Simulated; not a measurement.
# Cu4Ge4Er3, PBE: a self-consistent calculation at fixed positions

Program: an electronic-structure code (development build), plane waves with its own PAW datasets. The cell is strained, with displaced atoms. It was generated, and needn't be a real material.

## Input

Lengths are in Å, energies in eV and positions fractional. Keys for the starting density, mixing and convergence are left out.

```yaml
crystal:
  lattice:
    - [0.002168, 0.001538, 4.076577]
    - [0.000449, -6.476524, -0.002447]
    - [6.760202, 3.237025, -2.033465]
  atoms:
    - { symbol: Cu, position: [0.239012, 0.145953, 0.670202] }
    - { symbol: Cu, position: [0.708052, 0.868127, 0.349086] }
    - { symbol: Cu, position: [0.266876, 0.461015, 0.631352] }
    - { symbol: Cu, position: [0.673345, 0.466629, 0.370508] }
    - { symbol: Ge, position: [0.490629, 0.890179, 0.033527] }
    - { symbol: Ge, position: [0.480082, 0.203094, 0.995962] }
    - { symbol: Ge, position: [0.237933, 0.724508, 0.466389] }
    - { symbol: Ge, position: [0.798763, 0.266648, 0.602195] }
    - { symbol: Er, position: [0.060559, 0.458748, 0.013605] }
    - { symbol: Er, position: [0.154153, 0.083439, 0.260852] }
    - { symbol: Er, position: [0.80493, 0.843196, 0.671256] }
kpoints:
  mp_grid: { grid: [5, 3, 3], shift: [0.5, 0.0, 0.5] }
magnetization:
  spin_polarized: false
scf:
  occupations: { method: fermi_dirac }
  lower_state_search: "off"
hamiltonian:
  pseudopotentials: { kind: paw }
  xc: pbe
basis:
  ecutwfc: 420
```

## Result

- Free energy: -79937.2723 eV per cell, -7267.0248 eV per atom (its zero depends on the PAW datasets)
- Energy extrapolated to zero smearing: -79936.4908 eV per cell
- Valence electrons: 198
- k-points at the start of the run: 23
- Spin: not polarised

Electrons near each atom are the smooth valence density's integral over a sphere (radii in Å: Cu 1.40, Ge 1.40, Er 1.40). The spheres may overlap, only waves up to 11 Å⁻¹ are summed, and the values aren't ionic charges.

| Atom | Electrons |
|---|---|
| Cu 1 | 19.55 |
| Cu 2 | 19.01 |
| Cu 3 | 19.03 |
| Cu 4 | 18.85 |
| Ge 5 | 13.45 |
| Ge 6 | 13.69 |
| Ge 7 | 13.58 |
| Ge 8 | 13.86 |
| Er 9 | 20.22 |
| Er 10 | 20.33 |
| Er 11 | 20.55 |

Long-wave Fourier components of the smooth valence density, as its integral over the cell times exp(-iG·r), in electrons:

| h k l | d, Å | Re | Im |
|---|---|---|---|
| 0 0 1 | 6.761 | -31.9 | -0.08 |
| 0 1 0 | 5.841 | 7.10 | -11.5 |
| 0 1 -1 | 5.841 | -8.41 | -5.38 |
| 1 0 0 | 3.904 | 0.74 | -9.07 |
| 1 0 -1 | 3.902 | -16.6 | -19.5 |
| 0 1 1 | 3.700 | 13.7 | -18.7 |
| 0 1 -2 | 3.700 | -10.7 | 6.66 |
| 1 -1 0 | 3.451 | 16.8 | 9.43 |
| 1 1 -1 | 3.449 | -1.79 | 9.92 |
| 0 0 2 | 3.381 | 8.35 | -21.5 |
| 0 2 -1 | 3.238 | 11.0 | 17.8 |
| 1 -1 1 | 3.075 | -39.9 | 1.52 |
| 1 1 0 | 3.074 | -31.8 | -0.18 |
| 1 -1 -1 | 3.073 | -16.7 | -5.35 |

This state isn't known to be the ground state.
